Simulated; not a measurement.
# Se2Fe, r2SCAN: a self-consistent calculation at fixed positions

Program: an electronic-structure code (development build), plane waves with its own PAW datasets. The cell is a known structure type with other elements put in, then strained and with its atoms displaced. It was generated, and needn't be a real material.

## Input

Lengths are in Å, energies in eV and positions fractional. Keys for the starting density, mixing and convergence are left out.

```yaml
crystal:
  lattice:
    - [3.611212, 0.012523, 0.037764]
    - [-1.794761, 3.150485, -0.055985]
    - [0.050969, -0.057823, 4.888231]
  atoms:
    - { symbol: Se, position: [0.45538, 0.699103, 0.195554] }
    - { symbol: Se, position: [0.65972, 0.314324, 0.7269] }
    - { symbol: Fe, position: [0.994092, 0.990164, 0.937908] }
kpoints:
  mp_grid: { grid: [6, 6, 4], shift: [0.0, 0.5, 0.0] }
magnetization:
  spin_polarized: false
scf:
  occupations: { method: fermi_dirac }
  lower_state_search: "off"
hamiltonian:
  pseudopotentials: { kind: paw }
  xc: r2scan
basis:
  ecutwfc: 500
```

## Result

- Free energy: -15441.7275 eV per cell, -5147.2425 eV per atom (its zero depends on the PAW datasets)
- Energy extrapolated to zero smearing: -15441.6707 eV per cell
- Valence electrons: 48
- k-points at the start of the run: 72
- Spin: not polarised

Electrons near each atom are the smooth valence density's integral over a sphere (radii in Å: Se 1.40, Fe 1.40). The spheres may overlap, only waves up to 11 Å⁻¹ are summed, and the values aren't ionic charges.

| Atom | Electrons |
|---|---|
| Se 1 | 15.16 |
| Se 2 | 15.18 |
| Fe 3 | 16.29 |

Long-wave Fourier components of the smooth valence density, as its integral over the cell times exp(-iG·r), in electrons:

| h k l | d, Å | Re | Im |
|---|---|---|---|
| 0 0 1 | 4.886 | 15.4 | 5.92 |
| 0 1 0 | 3.156 | 3.87 | 1.08 |
| 1 0 0 | 3.144 | -4.95 | 6.80 |
| 1 -1 0 | 3.124 | 5.91 | 1.67 |
| 0 1 -1 | 2.680 | -8.48 | 2.03 |
| 1 -1 1 | 2.669 | 28.5 | 2.44 |
| 1 0 1 | 2.652 | -3.72 | 6.05 |
| 1 0 -1 | 2.636 | 18.3 | -9.38 |
| 0 1 1 | 2.623 | 26.8 | 8.16 |
| 1 -1 -1 | 2.597 | -6.76 | 6.13 |
| 0 0 2 | 2.443 | -9.09 | -1.51 |
| 0 1 -2 | 1.954 | 8.32 | -6.61 |
| 1 -1 2 | 1.953 | 12.9 | 6.82 |
| 1 0 2 | 1.935 | 15.5 | 7.23 |

This state isn't known to be the ground state.
